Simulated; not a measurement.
# P8Ir7OsBa4, r2SCAN: a self-consistent calculation at fixed positions

Program: an electronic-structure code (development build), plane waves with its own PAW datasets. The cell is a crystal's, with a point defect. It was generated, and needn't be a real material.

## Input

Lengths are in Å, energies in eV and positions fractional. Keys for the starting density, mixing and convergence are left out.

```yaml
crystal:
  lattice:
    - [3.925388, 7.946983, 0.055815]
    - [7.845442, 0.002667, -0.008542]
    - [1.968831, 1.939221, -6.209695]
  atoms:
    - { symbol: P, position: [0.167861, 0.106912, 0.29214] }
    - { symbol: P, position: [0.169897, 0.584191, 0.267577] }
    - { symbol: P, position: [0.693286, 0.336774, 0.282984] }
    - { symbol: P, position: [0.667594, 0.828882, 0.305401] }
    - { symbol: P, position: [0.321288, 0.180865, 0.685823] }
    - { symbol: P, position: [0.329437, 0.667693, 0.704532] }
    - { symbol: P, position: [0.855639, 0.39564, 0.698881] }
    - { symbol: P, position: [0.81332, 0.917832, 0.708306] }
    - { symbol: Ir, position: [0.382049, 0.416266, 0.522957] }
    - { symbol: Os, position: [0.388962, 0.935534, 0.489361] }
    - { symbol: Ir, position: [0.874424, 0.217874, 0.495362] }
    - { symbol: Ir, position: [0.886389, 0.701226, 0.44086] }
    - { symbol: Ir, position: [0.120963, 0.325113, 0.472766] }
    - { symbol: Ir, position: [0.104175, 0.819803, 0.513959] }
    - { symbol: Ir, position: [0.611426, 0.077416, 0.47805] }
    - { symbol: Ir, position: [0.600926, 0.538146, 0.547653] }
    - { symbol: Ba, position: [0.008951, 0.003712, 0.015078] }
    - { symbol: Ba, position: [0.00501, 0.505727, 0.994582] }
    - { symbol: Ba, position: [0.498515, 0.248969, 0.00114] }
    - { symbol: Ba, position: [0.498218, 0.746795, 0.994551] }
kpoints:
  mp_grid: { grid: [3, 3, 3], shift: [0.0, 0.5, 0.5] }
magnetization:
  spin_polarized: false
scf:
  occupations: { method: gaussian, width: 0.013 }
  lower_state_search: "off"
hamiltonian:
  pseudopotentials: { kind: paw }
  xc: r2scan
basis:
  ecutwfc: 500
```

## Result

- Free energy: -124984.6048 eV per cell, -6249.2302 eV per atom (its zero depends on the PAW datasets)
- Energy extrapolated to zero smearing: -124984.6043 eV per cell
- Valence electrons: 215
- k-points at the start of the run: 14
- Spin: not polarised

Electrons near each atom are the smooth valence density's integral over a sphere (radii in Å: P 1.39, Ir 1.40, Os 1.40, Ba 1.40). The spheres may overlap, only waves up to 11 Å⁻¹ are summed, and the values aren't ionic charges.

| Atom | Electrons |
|---|---|
| P 1 | 5.27 |
| P 2 | 5.22 |
| P 3 | 5.14 |
| P 4 | 5.53 |
| P 5 | 5.74 |
| P 6 | 5.47 |
| P 7 | 5.41 |
| P 8 | 4.84 |
| Ir 9 | 16.55 |
| Os 10 | 15.29 |
| Ir 11 | 16.58 |
| Ir 12 | 16.43 |
| Ir 13 | 16.71 |
| Ir 14 | 16.16 |
| Ir 15 | 16.45 |
| Ir 16 | 16.50 |
| Ba 17 | 7.42 |
| Ba 18 | 7.44 |
| Ba 19 | 7.42 |
| Ba 20 | 7.39 |

Long-wave Fourier components of the smooth valence density, as its integral over the cell times exp(-iG·r), in electrons:

| h k l | d, Å | Re | Im |
|---|---|---|---|
| 1 0 0 | 7.602 | 0.23 | -0.52 |
| 0 1 0 | 6.955 | -4.03 | -6.62 |
| 1 1 0 | 6.489 | 0.13 | 5.03 |
| 0 0 1 | 6.222 | -94.5 | -4.08 |
| 1 1 1 | 5.733 | 2.49 | 6.84 |
| 1 0 1 | 5.695 | 3.75 | -9.24 |
| 0 1 1 | 5.022 | 1.90 | 1.14 |
| 1 -1 0 | 4.377 | -0.93 | -2.61 |
| 0 1 -1 | 4.329 | 1.11 | 11.3 |
| 1 0 -1 | 4.247 | -1.38 | 7.21 |
| 2 1 1 | 4.233 | -1.09 | 2.73 |
| 2 1 0 | 4.035 | -0.98 | 3.52 |
| 1 1 -1 | 3.814 | -3.06 | -13.6 |
| 2 0 0 | 3.801 | 21.8 | -0.56 |

This state isn't known to be the ground state.
